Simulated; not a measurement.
# I2H2, r2SCANh: a self-consistent calculation at fixed positions

Program: an electronic-structure code (development build), plane waves with its own PAW datasets. The cell is a crystal's, with a point defect. It was generated, and needn't be a real material.

## Input

Lengths are in Å, energies in eV and positions fractional. Keys for the starting density, mixing and convergence are left out.

```yaml
crystal:
  lattice:
    - [-3.6936, 0.076417, 2.359561]
    - [3.662864, -0.030578, 2.312049]
    - [-0.110199, 6.373846, 2.398609]
  atoms:
    - { symbol: I, position: [0.061936, 0.044678, 0.280906] }
    - { symbol: I, position: [0.375795, 0.388911, 0.741184] }
    - { symbol: H, position: [0.73612, 0.971789, 0.005024] }
    - { symbol: H, position: [0.981465, 0.775374, 0.011028] }
kpoints:
  mp_grid: { grid: [3, 3, 2], shift: [0, 0, 0] }
magnetization:
  spin_polarized: false
scf:
  occupations: { method: gaussian, width: 0.014 }
hamiltonian:
  pseudopotentials: { kind: paw }
  xc: r2scanh
basis:
  ecutwfc: 500
```

## Result

The hybrid ran on the mesh above. Its free energy and density were then corrected to a 5×5×3 mesh, by adding the change that an r2SCAN run showed between the two meshes.

- Free energy: -15083.4933 eV per cell, -3770.8733 eV per atom (its zero depends on the PAW datasets)
- Valence electrons: 36
- k-points at the start of the run: 10
- Spin: not polarised

Electrons near each atom are the smooth valence density's integral over a sphere (radii in Å: I 1.40, H 0.66). The spheres may overlap, only waves up to 11 Å⁻¹ are summed, and the values aren't ionic charges.

| Atom | Electrons |
|---|---|
| I 1 | 14.93 |
| I 2 | 14.91 |
| H 3 | 0.40 |
| H 4 | 0.40 |

Long-wave Fourier components of the smooth valence density, as the integral over the cell of the density times exp(-iG·r), in electrons:

| h k l | d, Å | Re | Im |
|---|---|---|---|
| 0 0 1 | 6.348 | -2.03 | 0.19 |
| 1 0 1 | 3.820 | 2.93 | -17.4 |
| 1 0 0 | 3.751 | 3.13 | -12.2 |
| 0 1 1 | 3.747 | 3.50 | -18.5 |
| 0 1 0 | 3.745 | 3.08 | -10.2 |
| 1 -1 0 | 3.677 | 23.5 | -0.27 |
| 1 -1 1 | 3.223 | -4.37 | 0.41 |
| 0 0 2 | 3.174 | -19.2 | 2.72 |
| 1 -1 -1 | 3.142 | -0.28 | 0.05 |
| 1 0 2 | 2.941 | -0.42 | 15.0 |
| 0 1 2 | 2.877 | -0.33 | 13.5 |
| 0 1 -1 | 2.875 | -4.47 | 18.0 |
| 1 0 -1 | 2.848 | -4.13 | 17.2 |
| 1 -1 2 | 2.438 | -15.1 | 2.33 |

This state isn't known to be the ground state.
